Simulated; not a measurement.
# ZrCs2Cl6, r2SCAN: a self-consistent calculation at fixed positions

Program: an electronic-structure code (development build), plane waves with its own PAW datasets. The cell is a known structure type with other elements put in, at an estimated volume, with no exact symmetry. It was generated, and needn't be a real material.

## Input

Lengths are in Å, energies in eV and positions fractional. Keys for the starting density, mixing and convergence are left out.

```yaml
crystal:
  lattice:
    - [-0.08087422, 5.34382759, 5.37351666]
    - [5.16709449, -0.13794192, 5.43058436]
    - [4.997876, 5.2316768, 0.03127657]
  atoms:
    - { symbol: Zr, position: [0.990419, 0.017468, 0.964467] }
    - { symbol: Cs, position: [0.226202, 0.270478, 0.267648] }
    - { symbol: Cs, position: [0.755663, 0.799229, 0.721862] }
    - { symbol: Cl, position: [0.793375, 0.223561, 0.261924] }
    - { symbol: Cl, position: [0.277539, 0.722008, 0.228859] }
    - { symbol: Cl, position: [0.248207, 0.779064, 0.729838] }
    - { symbol: Cl, position: [0.739855, 0.26877, 0.772333] }
    - { symbol: Cl, position: [0.228585, 0.245217, 0.814765] }
    - { symbol: Cl, position: [0.738664, 0.763509, 0.246186] }
kpoints:
  mp_grid: { grid: [3, 3, 3], shift: [0.0, 0.0, 0.0] }
magnetization:
  spin_polarized: false
scf:
  occupations: { method: tetrahedron }
  lower_state_search: "off"
hamiltonian:
  pseudopotentials: { kind: paw }
  xc: r2scan
basis:
  ecutwfc: 500
```

## Result

- Free energy: -22087.6846 eV per cell, -2454.1872 eV per atom (its zero depends on the PAW datasets)
- Valence electrons: 72
- k-points at the start of the run: 14
- Spin: not polarised

Electrons near each atom are the smooth valence density's integral over a sphere (radii in Å: Zr 1.40, Cs 1.40, Cl 1.28). The spheres may overlap, only waves up to 11 Å⁻¹ are summed, and the values aren't ionic charges.

| Atom | Electrons |
|---|---|
| Zr 1 | 9.70 |
| Cs 2 | 6.68 |
| Cs 3 | 6.68 |
| Cl 4 | 6.22 |
| Cl 5 | 6.18 |
| Cl 6 | 6.23 |
| Cl 7 | 6.24 |
| Cl 8 | 6.21 |
| Cl 9 | 6.18 |

Long-wave Fourier components of the smooth valence density, as the integral over the cell of the density times exp(-iG·r), in electrons:

| h k l | d, Å | Re | Im |
|---|---|---|---|
| 0 1 0 | 6.245 | 11.7 | -1.28 |
| 1 0 0 | 6.155 | 11.4 | 0.46 |
| 1 1 1 | 6.027 | 8.43 | 1.64 |
| 0 0 1 | 5.977 | 10.2 | 1.20 |
| 1 1 0 | 5.386 | 8.54 | -1.24 |
| 1 0 1 | 5.352 | 7.30 | -0.05 |
| 0 1 1 | 5.118 | 7.57 | 0.90 |
| 0 1 -1 | 3.804 | 5.87 | -6.56 |
| 1 -1 0 | 3.790 | 7.01 | 6.65 |
| 2 1 1 | 3.788 | 5.91 | -0.20 |
| 1 2 1 | 3.741 | 5.72 | -0.02 |
| 1 0 -1 | 3.680 | 6.56 | -2.53 |
| 1 1 2 | 3.614 | 5.32 | 0.45 |
| 1 -1 1 | 3.269 | 10.9 | 1.68 |

This state isn't known to be the ground state.
